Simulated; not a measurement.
# SrTe, r2SCAN: a self-consistent calculation at fixed positions

Program: an electronic-structure code (development build), plane waves with its own PAW datasets. The cell is a known structure type with other elements put in, then strained and with its atoms displaced. It was generated, and needn't be a real material.

## Input

Lengths are in Å, energies in eV and positions fractional. Keys for the starting density, mixing and convergence are left out.

```yaml
crystal:
  lattice:
    - [4.109463, 0.009043, 0.039459]
    - [0.009043, 4.11289, -0.070895]
    - [0.039459, -0.070895, 4.142663]
  atoms:
    - { symbol: Sr, position: [0.507443, 0.494668, 0.477511] }
    - { symbol: Te, position: [0.004461, 0.996777, 0.971583] }
kpoints:
  mp_grid: { grid: [5, 5, 4], shift: [0.5, 0.0, 0.5] }
magnetization:
  spin_polarized: false
scf:
  occupations: { method: methfessel_paxton, width: 0.0259 }
  lower_state_search: "off"
hamiltonian:
  pseudopotentials: { kind: paw }
  xc: r2scan
basis:
  ecutwfc: 500
```

## Result

- Free energy: -10553.4927 eV per cell, -5276.7464 eV per atom (its zero depends on the PAW datasets)
- Energy extrapolated to zero smearing: -10553.4927 eV per cell
- Valence electrons: 26
- k-points at the start of the run: 50
- Spin: not polarised

Electrons near each atom are the smooth valence density's integral over a sphere (radii in Å: Sr 1.40, Te 1.40). The spheres may overlap, only waves up to 11 Å⁻¹ are summed, and the values aren't ionic charges.

| Atom | Electrons |
|---|---|
| Sr 1 | 7.95 |
| Te 2 | 14.20 |

Long-wave Fourier components of the smooth valence density, as its integral over the cell times exp(-iG·r), in electrons:

| h k l | d, Å | Re | Im |
|---|---|---|---|
| 0 0 1 | 4.140 | 5.64 | 1.26 |
| 0 1 0 | 4.111 | 5.76 | 0.03 |
| 1 0 0 | 4.109 | 5.75 | -0.04 |
| 0 1 -1 | 2.969 | 13.7 | -1.96 |
| 1 0 1 | 2.945 | 13.6 | 1.81 |
| 1 1 0 | 2.913 | 13.6 | -0.13 |
| 1 -1 0 | 2.899 | 13.5 | -0.80 |
| 1 0 -1 | 2.889 | 13.2 | -2.68 |
| 0 1 1 | 2.868 | 13.1 | 2.54 |
| 1 -1 1 | 2.418 | 3.93 | 0.76 |
| 1 1 -1 | 2.395 | 3.86 | -0.84 |
| 1 1 1 | 2.371 | 3.84 | 0.81 |
| 1 -1 -1 | 2.334 | 3.76 | -0.89 |
| 0 0 2 | 2.070 | 8.16 | 2.85 |

This state isn't known to be the ground state.
